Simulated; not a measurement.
# H2Al2B2, PBE: a self-consistent calculation at fixed positions

Program: an electronic-structure code (development build), plane waves with its own PAW datasets. The cell is a known structure type with other elements put in, then strained and with its atoms displaced. It was generated, and needn't be a real material.

## Input

Lengths are in Å, energies in eV and positions fractional. Keys for the starting density, mixing and convergence are left out.

```yaml
crystal:
  lattice:
    - [2.89737, -0.091216, -0.027672]
    - [1.646781, -6.689113, -0.044096]
    - [0.026811, -0.0135, -2.798201]
  atoms:
    - { symbol: H, position: [0.901555, 0.180848, 0.755853] }
    - { symbol: H, position: [0.08101, 0.818751, 0.25148] }
    - { symbol: Al, position: [0.296152, 0.397971, 0.241991] }
    - { symbol: Al, position: [0.700005, 0.605287, 0.755622] }
    - { symbol: B, position: [0.463449, 0.071303, 0.247676] }
    - { symbol: B, position: [0.532128, 0.928145, 0.743481] }
kpoints:
  mp_grid: { grid: [6, 3, 6], shift: [0.0, 0.5, 0.0] }
magnetization:
  spin_polarized: false
scf:
  occupations: { method: fermi_dirac }
  lower_state_search: "off"
hamiltonian:
  pseudopotentials: { kind: paw }
  xc: pbe
basis:
  ecutwfc: 420
```

## Result

- Free energy: -1412.6062 eV per cell, -235.4344 eV per atom (its zero depends on the PAW datasets)
- Energy extrapolated to zero smearing: -1412.5854 eV per cell
- Valence electrons: 14
- k-points at the start of the run: 56
- Spin: not polarised

Electrons near each atom are the smooth valence density's integral over a sphere (radii in Å: H 0.66, Al 1.40, B 1.15). The spheres may overlap, only waves up to 11 Å⁻¹ are summed, and the values aren't ionic charges.

| Atom | Electrons |
|---|---|
| H 1 | 0.50 |
| H 2 | 0.51 |
| Al 3 | 2.62 |
| Al 4 | 2.64 |
| B 5 | 2.94 |
| B 6 | 2.96 |

Long-wave Fourier components of the smooth valence density, as its integral over the cell times exp(-iG·r), in electrons:

| h k l | d, Å | Re | Im |
|---|---|---|---|
| 0 1 0 | 6.634 | 1.92 | 0.05 |
| 0 2 0 | 3.317 | 1.49 | 0.00 |
| 1 1 0 | 2.863 | -1.92 | 0.01 |
| 0 0 1 | 2.798 | 0.02 | 0.01 |
| 1 0 0 | 2.791 | -1.73 | 0.02 |
| 0 1 1 | 2.586 | -0.23 | -0.05 |
| 0 1 -1 | 2.570 | 0.11 | -0.05 |
| 1 2 0 | 2.492 | -1.42 | -0.04 |
| 1 -1 0 | 2.356 | -1.45 | -0.02 |
| 0 3 0 | 2.211 | -0.74 | 0.00 |
| 0 2 1 | 2.148 | -0.40 | -0.04 |
| 0 2 -1 | 2.130 | 0.35 | -0.04 |
| 1 1 1 | 2.022 | 0.47 | 0.02 |
| 1 3 0 | 2.018 | -0.93 | -0.06 |

This state isn't known to be the ground state.
